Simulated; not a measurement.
# ZrGe2Ni2, HSE06: a self-consistent calculation at fixed positions

Program: an electronic-structure code (development build), plane waves with its own PAW datasets. The cell is a known structure type with other elements put in, then strained and with its atoms displaced. It was generated, and needn't be a real material.

## Input

Lengths are in Å, energies in eV and positions fractional. Keys for the starting density, mixing and convergence are left out.

```yaml
crystal:
  lattice:
    - [-0.00604, 3.858298, 0.019113]
    - [3.852241, -0.00604, -0.001777]
    - [1.925394, 1.90146, -4.972837]
  atoms:
    - { symbol: Zr, position: [0.952716, 0.983119, 0.033779] }
    - { symbol: Ge, position: [0.380711, 0.379506, 0.269433] }
    - { symbol: Ge, position: [0.563965, 0.61479, 0.778902] }
    - { symbol: Ni, position: [0.744898, 0.251306, 0.509966], spin: 2.0 }
    - { symbol: Ni, position: [0.236257, 0.725695, 0.52138], spin: 2.0 }
kpoints:
  mp_grid: { grid: [3, 3, 2], shift: [0, 0, 0] }
magnetization:
  spin_polarized: true
scf:
  occupations: { method: fermi_dirac }
hamiltonian:
  pseudopotentials: { kind: paw }
  xc: hse06
basis:
  ecutwfc: 420
```

## Result

The hybrid ran on the mesh above. Its free energy and density were then corrected to a 5×5×4 mesh, by adding the change that a PBE run showed between the two meshes.

- Free energy: -24456.0334 eV per cell, -4891.2067 eV per atom (its zero depends on the PAW datasets)
- Valence electrons: 76
- k-points at the start of the run: 10
- Spin: collinear, with every site's spin moment under 0.01 μB

Electrons near each atom are the smooth valence density's integral over a sphere (radii in Å: Zr 1.40, Ge 1.40, Ni 1.38). The spheres may overlap, only waves up to 11 Å⁻¹ are summed, and the values aren't ionic charges.

| Atom | Electrons |
|---|---|
| Zr 1 | 9.81 |
| Ge 2 | 13.55 |
| Ge 3 | 13.44 |
| Ni 4 | 18.10 |
| Ni 5 | 18.15 |

Long-wave Fourier components of the smooth valence density, as its integral over the cell times exp(-iG·r), in electrons:

| h k l | d, Å | Re | Im |
|---|---|---|---|
| 0 0 1 | 4.981 | -22.8 | 1.18 |
| 1 0 0 | 3.610 | -10.0 | -0.95 |
| 0 1 1 | 3.594 | -6.32 | 1.20 |
| 0 1 0 | 3.592 | -11.1 | 0.30 |
| 1 0 1 | 3.586 | -4.80 | 0.34 |
| 1 -1 0 | 2.730 | -3.24 | 4.15 |
| 1 1 1 | 2.722 | -3.24 | 0.83 |
| 1 0 -1 | 2.529 | 11.0 | 4.91 |
| 0 1 2 | 2.516 | 15.8 | -4.83 |
| 0 1 -1 | 2.514 | 18.3 | 3.83 |
| 1 0 2 | 2.505 | 17.2 | -2.23 |
| 0 0 2 | 2.491 | 11.9 | -1.55 |
| 1 -1 -1 | 2.402 | 31.0 | 4.69 |
| 1 1 0 | 2.395 | 31.8 | 5.60 |

This state isn't known to be the ground state.
